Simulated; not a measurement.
# Yb10Pt20, a composed functional: a self-consistent calculation at fixed positions

Program: an electronic-structure code (development build), plane waves with its own PAW datasets. The cell is a slab in vacuum. It was generated, and needn't be a real material.

## Input

Lengths are in Å, energies in eV and positions fractional. Keys for the starting density, mixing and convergence are left out.

```yaml
crystal:
  lattice:
    - [5.181662, 0.0, 0.0]
    - [2.569552, -4.369067, 0.0]
    - [0.0, 0.0, 37.38068582]
  atoms:
    - { symbol: Yb, position: [0.190837, 0.222348, 0.27341791] }
    - { symbol: Yb, position: [0.57708, 0.553297, 0.38966434] }
    - { symbol: Yb, position: [0.911237, 0.929533, 0.50893515] }
    - { symbol: Yb, position: [0.28057, 0.266805, 0.6281345] }
    - { symbol: Yb, position: [0.651369, 0.597083, 0.74709071] }
    - { symbol: Yb, position: [0.53213, 0.530362, 0.30169775] }
    - { symbol: Yb, position: [0.875994, 0.872673, 0.41834091] }
    - { symbol: Yb, position: [0.247746, 0.264124, 0.53815056] }
    - { symbol: Yb, position: [0.601912, 0.602847, 0.65564716] }
    - { symbol: Yb, position: [0.991282, 0.924026, 0.77260984] }
    - { symbol: Pt, position: [0.701618, 0.68332, 0.22840869] }
    - { symbol: Pt, position: [0.064787, 0.05188, 0.34680553] }
    - { symbol: Pt, position: [0.440795, 0.364003, 0.46444669] }
    - { symbol: Pt, position: [0.769431, 0.780321, 0.58477136] }
    - { symbol: Pt, position: [0.131571, 0.108281, 0.70125681] }
    - { symbol: Pt, position: [0.887755, 0.874744, 0.28834021] }
    - { symbol: Pt, position: [0.241364, 0.245141, 0.40521501] }
    - { symbol: Pt, position: [0.581139, 0.583383, 0.52513718] }
    - { symbol: Pt, position: [0.955186, 0.932606, 0.64226744] }
    - { symbol: Pt, position: [0.295921, 0.288738, 0.75911102] }
    - { symbol: Pt, position: [0.179349, 0.684727, 0.22822305] }
    - { symbol: Pt, position: [0.563637, 0.036047, 0.34653283] }
    - { symbol: Pt, position: [0.905541, 0.38929, 0.46208354] }
    - { symbol: Pt, position: [0.278677, 0.75274, 0.58129439] }
    - { symbol: Pt, position: [0.636211, 0.104994, 0.70119603] }
    - { symbol: Pt, position: [0.701107, 0.180784, 0.22739016] }
    - { symbol: Pt, position: [0.053804, 0.560212, 0.3439405] }
    - { symbol: Pt, position: [0.408843, 0.888479, 0.46596217] }
    - { symbol: Pt, position: [0.765261, 0.251971, 0.58358937] }
    - { symbol: Pt, position: [0.138844, 0.596304, 0.69898812] }
kpoints:
  mp_grid: { grid: [4, 4, 1], shift: [0.5, 0.5, 0.0] }
magnetization:
  spin_polarized: false
scf:
  occupations: { method: gaussian, width: 0.0329 }
  lower_state_search: "off"
hamiltonian:
  pseudopotentials: { kind: paw }
  xc: { exchange: slater, correlation: lda }
efield:
  axis: 3
  dipole_correction: true
  amplitude: -0.155
basis:
  ecutwfc: 420
```

## Result

- Free energy: -380528.2207 eV per cell, -12684.2740 eV per atom (its zero depends on the PAW datasets)
- Energy extrapolated to zero smearing: -380528.2133 eV per cell
- Valence electrons: 600
- k-points at the start of the run: 8
- Spin: not polarised

Electrons near each atom are the smooth valence density's integral over a sphere (radii in Å: Yb 1.40, Pt 1.40). The spheres may overlap, only waves up to 11 Å⁻¹ are summed, and the values aren't ionic charges.

| Atom | Electrons |
|---|---|
| Yb 1 | 22.23 |
| Yb 2 | 22.28 |
| Yb 3 | 22.27 |
| Yb 4 | 22.28 |
| Yb 5 | 22.22 |
| Yb 6 | 22.27 |
| Yb 7 | 22.30 |
| Yb 8 | 22.25 |
| Yb 9 | 22.27 |
| Yb 10 | 22.17 |
| Pt 11 | 17.17 |
| Pt 12 | 17.38 |
| Pt 13 | 17.40 |
| Pt 14 | 17.42 |
| Pt 15 | 17.40 |
| Pt 16 | 17.35 |
| Pt 17 | 17.30 |
| Pt 18 | 17.32 |
| Pt 19 | 17.35 |
| Pt 20 | 17.14 |
| Pt 21 | 17.21 |
| Pt 22 | 17.45 |
| Pt 23 | 17.41 |
| Pt 24 | 17.45 |
| Pt 25 | 17.41 |
| Pt 26 | 17.21 |
| Pt 27 | 17.53 |
| Pt 28 | 17.42 |
| Pt 29 | 17.51 |
| Pt 30 | 17.48 |

Long-wave Fourier components of the smooth valence density, as the integral over the cell of the density times exp(-iG·r), in electrons:

| h k l | d, Å | Re | Im |
|---|---|---|---|
| 0 0 1 | 37.381 | -310 | -5.96 |
| 0 0 2 | 18.690 | -89.3 | -3.59 |
| 0 0 3 | 12.460 | 74.5 | 4.26 |
| 0 0 4 | 9.345 | 71.9 | 4.76 |
| 0 0 5 | 7.476 | -9.40 | 1.35 |
| 0 0 6 | 6.230 | -54.3 | -6.51 |
| 0 0 7 | 5.340 | -21.7 | -5.43 |
| 0 0 8 | 4.673 | 34.2 | 3.36 |
| 1 0 0 | 4.466 | 6.17 | 9.20 |
| 1 1 0 | 4.447 | 9.58 | 19.1 |
| 1 0 1 | 4.435 | 17.6 | 3.39 |
| 1 0 -1 | 4.435 | -5.79 | -7.86 |
| 1 1 1 | 4.416 | 7.43 | 4.57 |
| 1 1 -1 | 4.416 | -2.01 | -7.64 |

This state isn't known to be the ground state.
